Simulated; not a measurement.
# K4N4C4S4, PBE: a self-consistent calculation at fixed positions

Program: an electronic-structure code (development build), plane waves with its own PAW datasets. The cell is a slab in vacuum. It was generated, and needn't be a real material.

## Input

Lengths are in Å, energies in eV and positions fractional. Keys for the starting density, mixing and convergence are left out.

```yaml
crystal:
  lattice:
    - [10.219923, 0.0, 0.0]
    - [0.124407, 6.763027, 0.0]
    - [0.0, 0.0, 22.77219567]
  atoms:
    - { symbol: K, position: [0.160044, 0.751559, 0.46833632] }
    - { symbol: K, position: [0.697132, 0.248311, 0.4872163] }
    - { symbol: K, position: [0.407358, 0.247031, 0.59862455] }
    - { symbol: K, position: [0.871514, 0.747194, 0.5818474] }
    - { symbol: "N", position: [0.674507, 0.394362, 0.60962574] }
    - { symbol: "N", position: [0.60679, 0.887471, 0.5734698] }
    - { symbol: "N", position: [0.958421, 0.093808, 0.49564582] }
    - { symbol: "N", position: [0.887191, 0.600638, 0.46046824] }
    - { symbol: C, position: [0.298415, 0.27856, 0.41338657] }
    - { symbol: C, position: [0.552076, 0.774113, 0.54576479] }
    - { symbol: C, position: [0.016753, 0.215881, 0.52263901] }
    - { symbol: C, position: [0.83586, 0.716811, 0.4321456] }
    - { symbol: S, position: [0.372301, 0.09027, 0.45308398] }
    - { symbol: S, position: [0.475824, 0.587139, 0.50356796] }
    - { symbol: S, position: [0.088445, 0.39636, 0.56522868] }
    - { symbol: S, position: [0.757372, 0.903234, 0.39037426] }
kpoints:
  mp_grid: { grid: [2, 3, 1], shift: [0.5, 0.5, 0.0] }
magnetization:
  spin_polarized: false
scf:
  occupations: { method: fermi_dirac }
hamiltonian:
  pseudopotentials: { kind: paw }
  xc: pbe
basis:
  ecutwfc: 420
```

## Result

- Free energy: -12293.7259 eV per cell, -768.3579 eV per atom (its zero depends on the PAW datasets)
- Energy extrapolated to zero smearing: -12293.4938 eV per cell
- Valence electrons: 96
- k-points at the start of the run: 3
- Spin: not polarised

Electrons near each atom are the smooth valence density's integral over a sphere (radii in Å: K 1.40, N 1.02, C 1.06, S 1.32). The spheres may overlap, only waves up to 11 Å⁻¹ are summed, and the values aren't ionic charges.

| Atom | Electrons |
|---|---|
| K 1 | 7.79 |
| K 2 | 7.81 |
| K 3 | 7.80 |
| K 4 | 7.80 |
| N 5 | 4.22 |
| N 6 | 5.34 |
| N 7 | 5.21 |
| N 8 | 5.39 |
| C 9 | 3.35 |
| C 10 | 4.77 |
| C 11 | 4.62 |
| C 12 | 4.83 |
| S 13 | 5.40 |
| S 14 | 5.40 |
| S 15 | 5.50 |
| S 16 | 5.41 |

Long-wave Fourier components of the smooth valence density, as the integral over the cell of the density times exp(-iG·r), in electrons:

| h k l | d, Å | Re | Im |
|---|---|---|---|
| 0 0 1 | 22.772 | -86.8 | 5.89 |
| 0 0 2 | 11.386 | 62.9 | -9.18 |
| 1 0 0 | 10.218 | -0.50 | 12.8 |
| 1 0 1 | 9.323 | -2.28 | -14.8 |
| 1 0 -1 | 9.323 | 1.05 | -6.66 |
| 1 0 2 | 7.605 | 6.63 | 12.0 |
| 1 0 -2 | 7.605 | 0.04 | -0.91 |
| 0 0 3 | 7.591 | -33.4 | 8.28 |
| 0 1 0 | 6.763 | -0.23 | -0.07 |
| 0 1 1 | 6.483 | 4.47 | -5.13 |
| 0 1 -1 | 6.483 | -3.93 | 4.50 |
| 1 0 3 | 6.093 | -10.7 | -6.36 |
| 1 0 -3 | 6.093 | -1.57 | 6.41 |
| 0 1 2 | 5.815 | -6.44 | 8.22 |

This state isn't known to be the ground state.
